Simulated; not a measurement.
# Pb2Se2O6, PBE: a self-consistent calculation at fixed positions

Program: an electronic-structure code (development build), plane waves with its own PAW datasets. The cell is a slab in vacuum. It was generated, and needn't be a real material.

## Input

Lengths are in Å, energies in eV and positions fractional. Keys for the starting density, mixing and convergence are left out.

```yaml
crystal:
  lattice:
    - [5.490599, 0.0, 0.0]
    - [-0.375598, 6.597488, 0.0]
    - [0.0, 0.0, 20.22987837]
  atoms:
    - { symbol: Pb, position: [0.258865, 0.27989, 0.42017059] }
    - { symbol: Pb, position: [0.752847, 0.544124, 0.57982941] }
    - { symbol: Se, position: [0.745211, 0.05969, 0.51486519] }
    - { symbol: Se, position: [0.235298, 0.748858, 0.48255267] }
    - { symbol: O, position: [0.748265, 0.093033, 0.43226012] }
    - { symbol: O, position: [0.242629, 0.722635, 0.56242064] }
    - { symbol: O, position: [0.502962, 0.206556, 0.54151212] }
    - { symbol: O, position: [0.012714, 0.600707, 0.45422906] }
    - { symbol: O, position: [0.480774, 0.596805, 0.45547657] }
    - { symbol: O, position: [0.986513, 0.210297, 0.54587092] }
kpoints:
  mp_grid: { grid: [4, 3, 1], shift: [0.5, 0.5, 0.0] }
magnetization:
  spin_polarized: false
scf:
  occupations: { method: fermi_dirac }
  lower_state_search: "off"
hamiltonian:
  pseudopotentials: { kind: paw }
  xc: pbe
efield:
  axis: 3
  dipole_correction: true
basis:
  ecutwfc: 420
```

## Result

- Free energy: -38148.1640 eV per cell, -3814.8164 eV per atom (its zero depends on the PAW datasets)
- Energy extrapolated to zero smearing: -38148.1639 eV per cell
- Valence electrons: 96
- k-points at the start of the run: 6
- Spin: not polarised

Electrons near each atom are the smooth valence density's integral over a sphere (radii in Å: Pb 1.40, Se 1.40, O 0.95). The spheres may overlap, only waves up to 11 Å⁻¹ are summed, and the values aren't ionic charges.

| Atom | Electrons |
|---|---|
| Pb 1 | 11.68 |
| Pb 2 | 11.64 |
| Se 3 | 16.58 |
| Se 4 | 17.11 |
| O 5 | 5.69 |
| O 6 | 5.77 |
| O 7 | 5.61 |
| O 8 | 5.78 |
| O 9 | 5.60 |
| O 10 | 5.64 |

Long-wave Fourier components of the smooth valence density, as its integral over the cell times exp(-iG·r), in electrons:

| h k l | d, Å | Re | Im |
|---|---|---|---|
| 0 0 1 | 20.230 | -89.5 | -0.56 |
| 0 0 2 | 10.115 | 72.1 | 0.96 |
| 0 0 3 | 6.743 | -48.4 | -1.09 |
| 0 1 0 | 6.598 | -2.66 | -1.12 |
| 0 1 1 | 6.272 | -2.28 | -1.78 |
| 0 1 -1 | 6.272 | 4.59 | 2.09 |
| 0 1 2 | 5.526 | 7.52 | 4.89 |
| 0 1 -2 | 5.526 | -1.92 | -0.17 |
| 1 0 0 | 5.482 | 0.61 | -0.48 |
| 1 0 1 | 5.291 | -9.55 | 0.94 |
| 1 0 -1 | 5.291 | 8.38 | 0.08 |
| 0 0 4 | 5.058 | 24.4 | 0.94 |
| 1 0 2 | 4.819 | 15.9 | -1.27 |
| 1 0 -2 | 4.819 | -15.0 | 0.12 |

This state isn't known to be the ground state.
